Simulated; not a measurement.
# Eu4, PBE: a self-consistent calculation at fixed positions

Program: an electronic-structure code (development build), plane waves with its own PAW datasets. The cell is strained, with displaced atoms. It was generated, and needn't be a real material.

## Input

Lengths are in Å, energies in eV and positions fractional. Keys for the starting density, mixing and convergence are left out.

```yaml
crystal:
  lattice:
    - [-2.336056, 6.92917, 2.329977]
    - [2.319876, 2.284038, 7.050805]
    - [2.297159, 2.303118, -2.349056]
  atoms:
    - { symbol: Eu, position: [0.97566, 0.976083, 0.054819], spin: 7, spin_axis: [0.57251, 0.574, -0.58545] }
    - { symbol: Eu, position: [0.467395, 0.527752, 0.099113], spin: -7, spin_axis: [0.57251, 0.574, -0.58545] }
    - { symbol: Eu, position: [0.491833, 0.027848, 0.483132], spin: 7, spin_axis: [0.57251, 0.574, -0.58545] }
    - { symbol: Eu, position: [0.978726, 0.505809, 0.43642], spin: -7, spin_axis: [0.57251, 0.574, -0.58545] }
kpoints:
  mp_grid: { grid: [3, 3, 5], shift: [0.5, 0.5, 0.5] }
magnetization:
  noncollinear: true
  spin_orbit: false
scf:
  occupations: { method: fermi_dirac }
hamiltonian:
  pseudopotentials: { kind: paw }
  xc: pbe
basis:
  ecutwfc: 420
```

## Result

- Free energy: -35065.5756 eV per cell, -8766.3939 eV per atom (its zero depends on the PAW datasets)
- Energy extrapolated to zero smearing: -35065.4308 eV per cell
- Valence electrons: 68
- k-points at the start of the run: 23
- Spin: spinor wavefunctions
- Total spin moment of the cell: about (0.0, 0.0, 0.0) μB

Electrons near each atom are the smooth valence density's integral over a sphere (radii in Å: Eu 1.40). The spheres may overlap, only waves up to 11 Å⁻¹ are summed, and the values aren't ionic charges. The spin moments are the program's own, under a smooth weight round each atom that overlaps its neighbours', so an atom can show some of a neighbour's spin and they needn't add up to the total.

| Atom | Electrons | Spin moment (x, y, z), μB |
|---|---|---|
| Eu 1 | 14.74 | 3.72, 3.73, -3.81 |
| Eu 2 | 14.73 | -3.72, -3.73, 3.81 |
| Eu 3 | 14.73 | 3.73, 3.74, -3.81 |
| Eu 4 | 14.73 | -3.72, -3.73, 3.81 |

Long-wave Fourier components of the smooth valence density, as its integral over the cell times exp(-iG·r), in electrons:

| h k l | d, Å | Re | Im |
|---|---|---|---|
| 0 1 0 | 6.609 | -0.15 | 2.75 |
| 1 1 0 | 6.573 | -0.50 | 5.26 |
| 1 0 0 | 6.562 | 0.03 | 0.46 |
| 1 2 0 | 3.811 | -0.56 | 10.8 |
| 0 1 -1 | 3.809 | -0.88 | -1.17 |
| 1 -1 0 | 3.804 | -0.36 | -0.22 |
| 2 1 0 | 3.784 | -0.59 | -1.07 |
| 1 0 1 | 3.773 | 2.23 | -1.55 |
| 0 0 1 | 3.771 | -1.85 | -16.1 |
| 0 2 0 | 3.304 | 40.1 | -4.83 |
| 1 -1 1 | 3.300 | 38.7 | 3.03 |
| 1 1 -1 | 3.288 | 36.7 | 7.15 |
| 2 2 0 | 3.287 | 39.3 | 6.04 |
| 2 0 0 | 3.281 | 39.9 | 11.1 |

This state isn't known to be the ground state.
